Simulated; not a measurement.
# Se, r2SCAN: a self-consistent calculation at fixed positions

Program: an electronic-structure code (development build), plane waves with its own PAW datasets. The system is an isolated atom, molecule or cluster in a periodic box.

## Input

Lengths are in Å, energies in eV and positions fractional. Keys for the starting density, mixing and convergence are left out.

```yaml
crystal:
  lattice:
    - [8.739581, 0.0, 0.0]
    - [0.0, 11.353757, 0.0]
    - [0.0, 0.0, 10.008906]
  atoms:
    - { symbol: Se, position: [0.695896, 0.879841, 0.830452] }
kpoints:
  mp_grid: { grid: [1, 1, 1], shift: [0.0, 0.0, 0.0] }
magnetization:
  spin_polarized: false
scf:
  occupations: { method: gaussian, width: 0.0408 }
  lower_state_search: "off"
hamiltonian:
  pseudopotentials: { kind: paw }
  xc: r2scan
basis:
  ecutwfc: 500
```

## Result

- Free energy: -5474.3089 eV per cell, -5474.3089 eV per atom (its zero depends on the PAW datasets)
- Energy extrapolated to zero smearing: -5474.2774 eV per cell
- Valence electrons: 16
- k-points at the start of the run: 1
- Spin: not polarised

Electrons near each atom are the smooth valence density's integral over a sphere (radii in Å: Se 1.40). The spheres may overlap, only waves up to 11 Å⁻¹ are summed, and the values aren't ionic charges.

| Atom | Electrons |
|---|---|
| Se 1 | 14.46 |

Long-wave Fourier components of the smooth valence density, as its integral over the cell times exp(-iG·r), in electrons:

| h k l | d, Å | Re | Im |
|---|---|---|---|
| 0 1 0 | 11.354 | 11.3 | 10.6 |
| 0 0 1 | 10.009 | 7.41 | 13.4 |
| 1 0 0 | 8.740 | -5.04 | 14.2 |
| 0 1 1 | 7.508 | -3.66 | 14.4 |
| 0 1 -1 | 7.508 | 14.1 | -4.53 |
| 1 1 0 | 6.926 | -13.0 | 6.71 |
| 1 -1 0 | 6.926 | 5.90 | 13.4 |
| 1 0 1 | 6.583 | -14.3 | 2.39 |
| 1 0 -1 | 6.583 | 9.63 | 10.9 |
| 1 1 1 | 5.695 | -11.7 | -7.82 |
| 1 1 -1 | 5.695 | -0.42 | 14.1 |
| 1 -1 1 | 5.695 | -8.52 | 11.2 |
| 1 -1 -1 | 5.695 | 14.0 | 1.27 |
| 0 2 0 | 5.677 | 0.85 | 14.0 |

This state isn't known to be the ground state.
